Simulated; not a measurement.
# GeCsGaH, a composed functional: a self-consistent calculation at fixed positions

Program: an electronic-structure code (development build), plane waves with its own PAW datasets. The cell is a known structure type with other elements put in, then strained and with its atoms displaced. It was generated, and needn't be a real material.

## Input

Lengths are in Å, energies in eV and positions fractional. Keys for the starting density, mixing and convergence are left out.

```yaml
crystal:
  lattice:
    - [2.295041, 4.020155, -0.017495]
    - [-2.301219, 4.023722, -0.00548]
    - [-0.014385, -0.015882, 5.46818]
  atoms:
    - { symbol: Ge, position: [0.320594, 0.36039, 0.456878] }
    - { symbol: Cs, position: [0.001701, 0.981631, 0.006372] }
    - { symbol: Ga, position: [0.675193, 0.638058, 0.54919] }
    - { symbol: H, position: [0.649932, 0.659192, 0.86984] }
kpoints:
  mp_grid: { grid: [5, 5, 4], shift: [0.5, 0.0, 0.5] }
magnetization:
  spin_polarized: false
scf:
  occupations: { method: methfessel_paxton, width: 0.1355 }
  lower_state_search: "off"
hamiltonian:
  pseudopotentials: { kind: paw }
  xc: { exchange: { b88: 0.75, slater: 0.25 }, correlation: vwn5 }
basis:
  ecutwfc: 420
```

## Result

- Free energy: -13818.3372 eV per cell, -3454.5843 eV per atom (its zero depends on the PAW datasets)
- Energy extrapolated to zero smearing: -13818.3347 eV per cell
- Valence electrons: 37
- k-points at the start of the run: 50
- Spin: not polarised

Electrons near each atom are the smooth valence density's integral over a sphere (radii in Å: Ge 1.40, Cs 1.40, Ga 1.40, H 0.66). The spheres may overlap, only waves up to 11 Å⁻¹ are summed, and the values aren't ionic charges.

| Atom | Electrons |
|---|---|
| Ge 1 | 12.76 |
| Cs 2 | 6.74 |
| Ga 3 | 11.97 |
| H 4 | 0.66 |

Long-wave Fourier components of the smooth valence density, as its integral over the cell times exp(-iG·r), in electrons:

| h k l | d, Å | Re | Im |
|---|---|---|---|
| 0 0 1 | 5.468 | -15.9 | 0.59 |
| 1 1 0 | 4.022 | -4.37 | 0.22 |
| 0 1 0 | 3.993 | -9.63 | 0.64 |
| 1 0 0 | 3.988 | -5.33 | -0.15 |
| 1 1 -1 | 3.249 | 5.20 | -0.37 |
| 1 0 -1 | 3.233 | 16.9 | 1.77 |
| 1 1 1 | 3.231 | 16.5 | -0.98 |
| 0 1 1 | 3.228 | 10.4 | 0.86 |
| 0 1 -1 | 3.222 | 19.9 | 2.05 |
| 1 0 1 | 3.211 | 5.87 | 0.56 |
| 0 0 2 | 2.734 | 17.2 | 0.34 |
| 1 2 0 | 2.318 | 17.2 | 0.69 |
| 2 1 0 | 2.314 | 17.7 | 0.76 |
| 1 -1 0 | 2.298 | 17.2 | 0.06 |

This state isn't known to be the ground state.
